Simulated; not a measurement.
# Pb8Cd8Li16, a composed functional: a self-consistent calculation at fixed positions

Program: an electronic-structure code (development build), plane waves with its own PAW datasets. The cell is strained, with displaced atoms. It was generated, and needn't be a real material.

## Input

Lengths are in Å, energies in eV and positions fractional. Keys for the starting density, mixing and convergence are left out.

```yaml
crystal:
  lattice:
    - [-3.272445, 6.553599, 3.311835]
    - [6.655929, 0.018338, 6.698033]
    - [3.276604, 6.539419, -3.279318]
  atoms:
    - { symbol: Pb, position: [0.23741, 0.519131, 0.254008] }
    - { symbol: Pb, position: [0.268005, 0.009008, 0.23017] }
    - { symbol: Pb, position: [0.736403, 0.741153, 0.257482] }
    - { symbol: Pb, position: [0.749291, 0.989634, 0.771337] }
    - { symbol: Pb, position: [0.748178, 0.264375, 0.27865] }
    - { symbol: Pb, position: [0.75944, 0.51437, 0.756155] }
    - { symbol: Pb, position: [0.246937, 0.261918, 0.721151] }
    - { symbol: Pb, position: [0.263555, 0.722033, 0.760531] }
    - { symbol: Cd, position: [0.962142, 0.978157, 0.995994] }
    - { symbol: Cd, position: [0.00885, 0.506161, 0.989788] }
    - { symbol: Cd, position: [0.510436, 0.487926, 0.518143] }
    - { symbol: Cd, position: [0.512329, 0.766939, 0.016945] }
    - { symbol: Cd, position: [0.506666, 0.993451, 0.462263] }
    - { symbol: Cd, position: [0.527319, 0.277803, 0.957497] }
    - { symbol: Cd, position: [0.9958, 0.26856, 0.511663] }
    - { symbol: Cd, position: [0.007592, 0.777788, 0.497312] }
    - { symbol: Li, position: [0.082307, 0.232932, 0.111699] }
    - { symbol: Li, position: [0.117626, 0.755286, 0.174993] }
    - { symbol: Li, position: [0.654977, 0.738414, 0.625286] }
    - { symbol: Li, position: [0.626911, 0.989674, 0.137982] }
    - { symbol: Li, position: [0.599997, 0.262897, 0.620112] }
    - { symbol: Li, position: [0.60525, 0.501407, 0.132026] }
    - { symbol: Li, position: [0.109782, 0.523534, 0.595095] }
    - { symbol: Li, position: [0.150708, 0.993112, 0.59081] }
    - { symbol: Li, position: [0.381107, 0.75838, 0.380897] }
    - { symbol: Li, position: [0.358907, 0.256575, 0.371185] }
    - { symbol: Li, position: [0.861424, 0.014441, 0.391445] }
    - { symbol: Li, position: [0.871786, 0.242939, 0.890505] }
    - { symbol: Li, position: [0.902948, 0.471398, 0.364334] }
    - { symbol: Li, position: [0.886632, 0.765896, 0.886272] }
    - { symbol: Li, position: [0.39627, 0.490966, 0.913528] }
    - { symbol: Li, position: [0.389585, 0.012459, 0.883862] }
kpoints:
  mp_grid: { grid: [3, 2, 3], shift: [0.5, 0.0, 0.0] }
magnetization:
  spin_polarized: false
scf:
  occupations: { method: fermi_dirac }
  lower_state_search: "off"
hamiltonian:
  pseudopotentials: { kind: paw }
  xc: { exchange: { pbe: 0.6, slater: 0.4 }, correlation: pbesol }
basis:
  ecutwfc: 420
```

## Result

- Free energy: -162847.6000 eV per cell, -5088.9875 eV per atom (its zero depends on the PAW datasets)
- Energy extrapolated to zero smearing: -162847.4249 eV per cell
- Valence electrons: 320
- k-points at the start of the run: 10
- Spin: not polarised

Electrons near each atom are the smooth valence density's integral over a sphere (radii in Å: Pb 1.40, Cd 1.40, Li 1.40). The spheres may overlap, only waves up to 11 Å⁻¹ are summed, and the values aren't ionic charges.

| Atom | Electrons |
|---|---|
| Pb 1 | 12.21 |
| Pb 2 | 12.18 |
| Pb 3 | 12.17 |
| Pb 4 | 12.18 |
| Pb 5 | 12.21 |
| Pb 6 | 12.18 |
| Pb 7 | 12.14 |
| Pb 8 | 12.10 |
| Cd 9 | 18.83 |
| Cd 10 | 18.75 |
| Cd 11 | 18.80 |
| Cd 12 | 18.81 |
| Cd 13 | 18.81 |
| Cd 14 | 18.82 |
| Cd 15 | 18.81 |
| Cd 16 | 18.83 |
| Li 17 | 2.78 |
| Li 18 | 2.94 |
| Li 19 | 2.87 |
| Li 20 | 3.08 |
| Li 21 | 3.03 |
| Li 22 | 2.85 |
| Li 23 | 2.97 |
| Li 24 | 2.83 |
| Li 25 | 2.93 |
| Li 26 | 2.84 |
| Li 27 | 2.79 |
| Li 28 | 2.82 |
| Li 29 | 3.04 |
| Li 30 | 3.05 |
| Li 31 | 3.04 |
| Li 32 | 2.77 |

Long-wave Fourier components of the smooth valence density, as its integral over the cell times exp(-iG·r), in electrons:

| h k l | d, Å | Re | Im |
|---|---|---|---|
| 0 1 0 | 9.443 | -4.93 | 5.03 |
| 1 0 0 | 7.588 | -1.73 | 10.0 |
| 0 0 1 | 7.566 | -1.77 | 1.00 |
| 1 0 1 | 6.546 | -3.11 | 9.53 |
| 1 1 0 | 5.936 | 0.40 | 6.88 |
| 0 1 -1 | 5.913 | -6.25 | 17.2 |
| 0 1 1 | 5.896 | 8.68 | -1.12 |
| 1 -1 0 | 5.894 | -2.45 | 3.87 |
| 1 1 1 | 5.390 | -8.74 | 11.4 |
| 1 -1 1 | 5.370 | 2.49 | 14.4 |
| 0 2 0 | 4.721 | 2.12 | 21.0 |
| 1 0 -1 | 4.646 | 0.60 | 4.18 |
| 1 1 -1 | 4.179 | 8.66 | 0.71 |
| 1 -1 -1 | 4.158 | -2.70 | -5.08 |

This state isn't known to be the ground state.
